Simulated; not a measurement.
# AuF5Cu, PBEsol: a self-consistent calculation at fixed positions

Program: an electronic-structure code (development build), plane waves with its own PAW datasets. The cell is strained, with displaced atoms. It was generated, and needn't be a real material.

## Input

Lengths are in Å, energies in eV and positions fractional. Keys for the starting density, mixing and convergence are left out.

```yaml
crystal:
  lattice:
    - [5.464917, 0.012372, 0.003379]
    - [0.042864, 4.959969, 0.050205]
    - [-0.55831, -1.07909, 3.55195]
  atoms:
    - { symbol: Au, position: [0.010798, 0.993796, 0.99672] }
    - { symbol: F, position: [0.123916, 0.270687, 0.804423] }
    - { symbol: F, position: [0.84878, 0.733069, 0.184033] }
    - { symbol: F, position: [0.508256, 0.498924, 0.506867] }
    - { symbol: F, position: [0.690822, 0.14572, 0.868829] }
    - { symbol: F, position: [0.320691, 0.838812, 0.092456] }
    - { symbol: Cu, position: [0.503244, 0.492147, 0.003316] }
kpoints:
  mp_grid: { grid: [4, 4, 5], shift: [0.0, 0.5, 0.0] }
magnetization:
  spin_polarized: false
scf:
  occupations: { method: fermi_dirac }
  lower_state_search: "off"
hamiltonian:
  pseudopotentials: { kind: paw }
  xc: pbesol
basis:
  ecutwfc: 420
```

## Result

- Free energy: -23592.3977 eV per cell, -3370.3425 eV per atom (its zero depends on the PAW datasets)
- Energy extrapolated to zero smearing: -23592.3565 eV per cell
- Valence electrons: 73
- k-points at the start of the run: 40
- Spin: not polarised

Electrons near each atom are the smooth valence density's integral over a sphere (radii in Å: Au 1.40, F 0.96, Cu 1.40). The spheres may overlap, only waves up to 11 Å⁻¹ are summed, and the values aren't ionic charges.

| Atom | Electrons |
|---|---|
| Au 1 | 18.45 |
| F 2 | 6.71 |
| F 3 | 6.70 |
| F 4 | 6.70 |
| F 5 | 6.69 |
| F 6 | 6.73 |
| Cu 7 | 18.93 |

Long-wave Fourier components of the smooth valence density, as its integral over the cell times exp(-iG·r), in electrons:

| h k l | d, Å | Re | Im |
|---|---|---|---|
| 1 0 0 | 5.401 | -4.49 | 0.55 |
| 0 1 0 | 4.761 | -2.11 | 0.10 |
| 1 -1 0 | 3.630 | 30.9 | -1.07 |
| 0 0 1 | 3.563 | 35.6 | 1.44 |
| 1 1 0 | 3.516 | 30.5 | -0.83 |
| 0 1 -1 | 3.337 | -8.81 | 0.08 |
| 1 0 -1 | 3.206 | 0.93 | -1.89 |
| 1 1 -1 | 3.004 | 21.7 | -1.31 |
| 1 0 1 | 2.786 | 2.50 | -0.04 |
| 2 0 0 | 2.701 | 20.7 | -2.27 |
| 1 -1 1 | 2.698 | 5.74 | -2.54 |
| 0 1 1 | 2.532 | 19.0 | 1.81 |
| 1 -1 -1 | 2.411 | 20.2 | 0.01 |
| 2 -1 0 | 2.382 | 2.77 | 1.49 |

This state isn't known to be the ground state.
